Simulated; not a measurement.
# Cu5Ce, r2SCAN: a self-consistent calculation at fixed positions

Program: an electronic-structure code (development build), plane waves with its own PAW datasets. The cell is a known structure type with other elements put in, then strained and with its atoms displaced. It was generated, and needn't be a real material.

## Input

Lengths are in Å, energies in eV and positions fractional. Keys for the starting density, mixing and convergence are left out.

```yaml
crystal:
  lattice:
    - [2.640078, 4.547415, 0.050981]
    - [-2.672184, 4.565952, 0.056715]
    - [-0.004515, 0.048958, 4.185449]
  atoms:
    - { symbol: Cu, position: [0.509214, 0.489252, 0.49457] }
    - { symbol: Cu, position: [0.509743, 0.013909, 0.512674] }
    - { symbol: Cu, position: [0.013109, 0.496278, 0.537449] }
    - { symbol: Ce, position: [0.017511, 0.993851, 0.994737] }
    - { symbol: Cu, position: [0.333376, 0.33421, 0.00345] }
    - { symbol: Cu, position: [0.665247, 0.684597, 0.997858] }
kpoints:
  mp_grid: { grid: [4, 4, 4], shift: [0.0, 0.0, 0.5] }
magnetization:
  spin_polarized: false
scf:
  occupations: { method: fermi_dirac }
  lower_state_search: standard
hamiltonian:
  pseudopotentials: { kind: paw }
  xc: r2scan
basis:
  ecutwfc: 500
```

## Result

- Free energy: -39745.9183 eV per cell, -6624.3197 eV per atom (its zero depends on the PAW datasets)
- Energy extrapolated to zero smearing: -39745.7642 eV per cell
- Valence electrons: 107
- k-points at the start of the run: 32
- Spin: not polarised

Electrons near each atom are the smooth valence density's integral over a sphere (radii in Å: Cu 1.40, Ce 1.40). The spheres may overlap, only waves up to 11 Å⁻¹ are summed, and the values aren't ionic charges.

| Atom | Electrons |
|---|---|
| Cu 1 | 18.55 |
| Cu 2 | 18.57 |
| Cu 3 | 18.55 |
| Ce 4 | 9.17 |
| Cu 5 | 18.61 |
| Cu 6 | 18.57 |

Long-wave Fourier components of the smooth valence density, as the integral over the cell of the density times exp(-iG·r), in electrons:

| h k l | d, Å | Re | Im |
|---|---|---|---|
| 0 1 0 | 4.603 | -24.5 | -1.80 |
| 1 0 0 | 4.575 | -26.3 | -0.28 |
| 1 1 0 | 4.556 | -27.3 | 4.10 |
| 0 0 1 | 4.185 | -8.88 | 4.69 |
| 1 1 1 | 3.119 | 3.01 | -7.61 |
| 0 1 1 | 3.118 | 5.56 | 2.08 |
| 1 0 1 | 3.103 | 4.79 | 1.84 |
| 0 1 -1 | 3.076 | 6.10 | 5.13 |
| 1 0 -1 | 3.072 | 5.10 | -4.15 |
| 1 1 -1 | 3.046 | 2.72 | 2.29 |
| 1 -1 0 | 2.656 | 17.0 | 0.60 |
| 1 2 0 | 2.645 | 17.2 | -1.55 |
| 2 1 0 | 2.629 | 16.8 | -2.25 |
| 0 2 0 | 2.302 | 25.2 | 2.05 |

This state isn't known to be the ground state. Spin polarisation was switched off, and a magnetic state may lie much lower.
